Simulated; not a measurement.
# Se6Tl4Sn2, PBE: a self-consistent calculation at fixed positions

Program: an electronic-structure code (development build), plane waves with its own PAW datasets. The cell is a known structure type with other elements put in, at an estimated volume. It was generated, and needn't be a real material.

## Input

Lengths are in Å, energies in eV and positions fractional. Keys for the starting density, mixing and convergence are left out.

```yaml
crystal:
  lattice:
    - [0.0, 3.969723, 0.0]
    - [11.926242, -1.984862, 0.0]
    - [0.53844, 0.0, -7.623493]
  atoms:
    - { symbol: Se, position: [0.087, 0.174, 0.9884] }
    - { symbol: Se, position: [0.913, 0.826, 0.0116] }
    - { symbol: Tl, position: [0.5059, 0.0118, 0.7475] }
    - { symbol: Tl, position: [0.4941, 0.9882, 0.2525] }
    - { symbol: Tl, position: [0.3364, 0.6728, 0.7875] }
    - { symbol: Tl, position: [0.6636, 0.3272, 0.2125] }
    - { symbol: Sn, position: [0.1491, 0.2982, 0.7188] }
    - { symbol: Sn, position: [0.8509, 0.7018, 0.2812] }
    - { symbol: Se, position: [0.0894, 0.1788, 0.472] }
    - { symbol: Se, position: [0.9106, 0.8212, 0.528] }
    - { symbol: Se, position: [0.7141, 0.4282, 0.712] }
    - { symbol: Se, position: [0.2859, 0.5718, 0.288] }
kpoints:
  mp_grid: { grid: [5, 2, 3], shift: [0.5, 0.5, 0.0] }
magnetization:
  spin_polarized: false
scf:
  occupations: { method: fermi_dirac, width: 0.0262 }
  lower_state_search: "off"
hamiltonian:
  pseudopotentials: { kind: paw }
  xc: pbe
basis:
  ecutwfc: 420
```

## Result

- Free energy: -90643.7999 eV per cell, -7553.6500 eV per atom (its zero depends on the PAW datasets)
- Energy extrapolated to zero smearing: -90643.7999 eV per cell
- Valence electrons: 176
- k-points at the start of the run: 15
- Spin: not polarised

Electrons near each atom are the smooth valence density's integral over a sphere (radii in Å: Se 1.40, Tl 1.40, Sn 1.40). The spheres may overlap, only waves up to 11 Å⁻¹ are summed, and the values aren't ionic charges.

| Atom | Electrons |
|---|---|
| Se 1 | 15.00 |
| Se 2 | 15.00 |
| Tl 3 | 11.13 |
| Tl 4 | 11.13 |
| Tl 5 | 11.15 |
| Tl 6 | 11.15 |
| Sn 7 | 12.44 |
| Sn 8 | 12.44 |
| Se 9 | 15.01 |
| Se 10 | 15.01 |
| Se 11 | 15.05 |
| Se 12 | 15.05 |

Long-wave Fourier components of the smooth valence density, as the integral over the cell of the density times exp(-iG·r), in electrons:

| h k l | d, Å | Re | Im |
|---|---|---|---|
| 0 1 0 | 11.897 | 4.95 | 0.00 |
| 0 0 1 | 7.623 | -6.54 | 0.00 |
| 0 1 1 | 6.635 | 20.7 | 0.00 |
| 0 1 -1 | 6.223 | -8.93 | 0.00 |
| 0 2 0 | 5.948 | -27.1 | 0.00 |
| 0 2 1 | 4.859 | -18.5 | 0.00 |
| 0 2 -1 | 4.537 | 13.6 | 0.00 |
| 0 3 0 | 3.966 | -5.27 | 0.00 |
| 1 0 0 | 3.916 | 22.3 | 0.00 |
| 1 -1 0 | 3.916 | 22.3 | 0.00 |
| 0 0 2 | 3.812 | -23.6 | 0.00 |
| 0 1 2 | 3.707 | 28.6 | 0.00 |
| 0 3 1 | 3.624 | 19.3 | 0.00 |
| 0 1 -2 | 3.558 | 43.0 | 0.00 |

This state isn't known to be the ground state.
